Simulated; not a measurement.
# Ni4Se8, PBE: a self-consistent calculation at fixed positions

Program: an electronic-structure code (development build), plane waves with its own PAW datasets. The cell is a known structure type with other elements put in, then strained and with its atoms displaced. It was generated, and needn't be a real material.

## Input

Lengths are in Å, energies in eV and positions fractional. Keys for the starting density, mixing and convergence are left out.

```yaml
crystal:
  lattice:
    - [6.036382, 0.131993, -0.057843]
    - [0.131993, 5.809086, -0.068505]
    - [-0.057843, -0.068505, 5.99521]
  atoms:
    - { symbol: Ni, position: [0.966895, 0.997436, 0.987709] }
    - { symbol: Ni, position: [0.504884, 0.973428, 0.522427] }
    - { symbol: Ni, position: [0.51417, 0.470538, 0.99916] }
    - { symbol: Ni, position: [0.961104, 0.510074, 0.493034] }
    - { symbol: Se, position: [0.342689, 0.383236, 0.394313] }
    - { symbol: Se, position: [0.155797, 0.669371, 0.933145] }
    - { symbol: Se, position: [0.894763, 0.084397, 0.635347] }
    - { symbol: Se, position: [0.600247, 0.873227, 0.12884] }
    - { symbol: Se, position: [0.639062, 0.604695, 0.618437] }
    - { symbol: Se, position: [0.872225, 0.362978, 0.12994] }
    - { symbol: Se, position: [0.138915, 0.889189, 0.401871] }
    - { symbol: Se, position: [0.395039, 0.093363, 0.888475] }
kpoints:
  mp_grid: { grid: [3, 3, 3], shift: [0.5, 0.0, 0.5] }
magnetization:
  spin_polarized: false
scf:
  occupations: { method: fermi_dirac }
  lower_state_search: "off"
hamiltonian:
  pseudopotentials: { kind: paw }
  xc: pbe
basis:
  ecutwfc: 420
```

## Result

- Free energy: -67112.2621 eV per cell, -5592.6885 eV per atom (its zero depends on the PAW datasets)
- Energy extrapolated to zero smearing: -67112.1292 eV per cell
- Valence electrons: 200
- k-points at the start of the run: 14
- Spin: not polarised

Electrons near each atom are the smooth valence density's integral over a sphere (radii in Å: Ni 1.38, Se 1.40). The spheres may overlap, only waves up to 11 Å⁻¹ are summed, and the values aren't ionic charges.

| Atom | Electrons |
|---|---|
| Ni 1 | 18.02 |
| Ni 2 | 17.82 |
| Ni 3 | 17.72 |
| Ni 4 | 17.84 |
| Se 5 | 14.95 |
| Se 6 | 15.05 |
| Se 7 | 15.20 |
| Se 8 | 15.17 |
| Se 9 | 15.20 |
| Se 10 | 15.04 |
| Se 11 | 15.12 |
| Se 12 | 15.15 |

Long-wave Fourier components of the smooth valence density, as its integral over the cell times exp(-iG·r), in electrons:

| h k l | d, Å | Re | Im |
|---|---|---|---|
| 1 0 0 | 6.031 | -2.24 | 4.39 |
| 0 0 1 | 5.993 | 0.91 | 0.62 |
| 0 1 0 | 5.804 | 6.95 | 6.03 |
| 1 0 -1 | 4.291 | -0.59 | 2.93 |
| 1 1 0 | 4.277 | 5.51 | -5.10 |
| 0 1 -1 | 4.217 | 4.91 | -12.6 |
| 1 0 1 | 4.213 | -7.40 | -2.54 |
| 0 1 1 | 4.123 | 1.28 | 6.39 |
| 1 -1 0 | 4.092 | -1.66 | -3.10 |
| 1 1 -1 | 3.532 | 30.6 | 3.41 |
| 1 1 1 | 3.434 | 28.4 | 14.3 |
| 1 -1 1 | 3.385 | 17.0 | 7.63 |
| 1 -1 -1 | 3.374 | 8.73 | -4.94 |
| 2 0 0 | 3.015 | 47.6 | 8.79 |

This state isn't known to be the ground state.
